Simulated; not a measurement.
# TlBr, BLYP: a self-consistent calculation at fixed positions

Program: an electronic-structure code (development build), plane waves with its own PAW datasets. The cell is a known structure type with other elements put in, then strained and with its atoms displaced. It was generated, and needn't be a real material.

## Input

Lengths are in Å, energies in eV and positions fractional. Keys for the starting density, mixing and convergence are left out.

```yaml
crystal:
  lattice:
    - [3.987046, -0.049219, -0.122069]
    - [-0.049219, 4.174071, 0.028853]
    - [-0.122069, 0.028853, 3.864164]
  atoms:
    - { symbol: Tl, position: [0.997508, 0.977274, 0.008757] }
    - { symbol: Br, position: [0.509725, 0.447395, 0.43112] }
kpoints:
  mp_grid: { grid: [5, 4, 5], shift: [0.0, 0.0, 0.0] }
magnetization:
  spin_polarized: false
scf:
  occupations: { method: fermi_dirac, width: 0.0168 }
  lower_state_search: "off"
hamiltonian:
  pseudopotentials: { kind: paw }
  xc: blyp
basis:
  ecutwfc: 420
```

## Result

- Free energy: -14268.5481 eV per cell, -7134.2740 eV per atom (its zero depends on the PAW datasets)
- Energy extrapolated to zero smearing: -14268.5481 eV per cell
- Valence electrons: 20
- k-points at the start of the run: 51
- Spin: not polarised

Electrons near each atom are the smooth valence density's integral over a sphere (radii in Å: Tl 1.40, Br 1.40). The spheres may overlap, only waves up to 11 Å⁻¹ are summed, and the values aren't ionic charges.

| Atom | Electrons |
|---|---|
| Tl 1 | 11.14 |
| Br 2 | 6.06 |

Long-wave Fourier components of the smooth valence density, as its integral over the cell times exp(-iG·r), in electrons:

| h k l | d, Å | Re | Im |
|---|---|---|---|
| 0 1 0 | 4.173 | 4.66 | -0.18 |
| 1 0 0 | 3.980 | 4.45 | 0.41 |
| 0 0 1 | 3.858 | 4.79 | -2.21 |
| 1 -1 0 | 2.915 | 9.18 | -1.90 |
| 1 0 -1 | 2.860 | 8.87 | -0.80 |
| 0 1 1 | 2.852 | 8.40 | 2.40 |
| 1 1 0 | 2.847 | 8.96 | 1.74 |
| 0 1 -1 | 2.814 | 8.85 | 1.00 |
| 1 0 1 | 2.688 | 8.22 | 0.60 |
| 1 -1 -1 | 2.389 | 4.13 | 0.79 |
| 1 1 -1 | 2.330 | 3.47 | 1.30 |
| 1 -1 1 | 2.267 | 3.41 | -0.93 |
| 1 1 1 | 2.253 | 3.75 | -0.34 |
| 0 2 0 | 2.086 | 4.71 | 1.75 |

This state isn't known to be the ground state.
